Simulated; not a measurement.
# EuCuGa3, PBE0: a self-consistent calculation at fixed positions

Program: an electronic-structure code (development build), plane waves with its own PAW datasets. The cell matches entry 4344616 of the Crystallography Open Database, at 1.039 times its volume per atom.

## Input

Lengths are in Å, energies in eV and positions fractional. Keys for the starting density, mixing and convergence are left out.

```yaml
crystal:
  lattice:
    - [0.0, 4.313715, 0.0]
    - [4.313715, 0.0, 0.0]
    - [2.156857, 2.156857, -5.413692]
  atoms:
    - { symbol: Eu, position: [0.1352, 0.1352, 0.7296], spin: 7.0 }
    - { symbol: Cu, position: [0.52181, 0.52181, 0.95638], spin: 1.0 }
    - { symbol: Ga, position: [0.884, 0.384, 0.232], spin: 0.0 }
    - { symbol: Ga, position: [0.384, 0.884, 0.232], spin: 0.0 }
    - { symbol: Ga, position: [0.75099, 0.75099, 0.49802], spin: 0.0 }
kpoints:
  mp_grid: { grid: [3, 3, 2], shift: [0, 0, 0] }
magnetization:
  spin_polarized: true
scf:
  occupations: { method: gaussian, width: 0.0203 }
hamiltonian:
  pseudopotentials: { kind: paw }
  xc: pbe0
basis:
  ecutwfc: 420
```

## Result

The hybrid ran on the mesh above. Its free energy and density were then corrected to a 5×5×4 mesh, by adding the change that a PBE run showed between the two meshes.

- Free energy: -26743.9793 eV per cell, -5348.7959 eV per atom (its zero depends on the PAW datasets)
- Valence electrons: 75
- k-points at the start of the run: 8
- Spin: collinear
- Total spin moment of the cell: about 6.9 μB

Electrons near each atom are the smooth valence density's integral over a sphere (radii in Å: Eu 1.40, Cu 1.40, Ga 1.40). The spheres may overlap, only waves up to 11 Å⁻¹ are summed, and the values aren't ionic charges. The spin moments are the program's own, from other spheres that don't overlap.

| Atom | Electrons | Spin moment, μB |
|---|---|---|
| Eu 1 | 14.84 | 6.87 |
| Cu 2 | 18.60 | -0.03 |
| Ga 3 | 12.03 | -0.03 |
| Ga 4 | 12.03 | -0.03 |
| Ga 5 | 12.22 | -0.04 |

Long-wave Fourier components of the smooth valence density, as its integral over the cell times exp(-iG·r), in electrons:

| h k l | d, Å | Re | Im |
|---|---|---|---|
| 0 0 1 | 5.414 | 6.13 | -4.31 |
| 0 1 0 | 4.007 | -8.12 | 3.63 |
| 0 1 1 | 4.007 | -8.11 | -3.62 |
| 1 0 0 | 4.007 | -8.12 | 3.63 |
| 1 0 1 | 4.007 | -8.11 | -3.62 |
| 1 1 1 | 3.050 | 15.4 | 0.00 |
| 1 -1 0 | 3.050 | 15.4 | 0.00 |
| 0 1 2 | 2.768 | -20.6 | 8.14 |
| 0 1 -1 | 2.768 | -20.6 | -8.13 |
| 1 0 2 | 2.768 | -20.6 | 8.14 |
| 1 0 -1 | 2.768 | -20.6 | -8.13 |
| 0 0 2 | 2.707 | -4.75 | 1.39 |
| 1 1 0 | 2.658 | 1.75 | -29.1 |
| 1 1 2 | 2.658 | 1.75 | 29.0 |

This state isn't known to be the ground state.
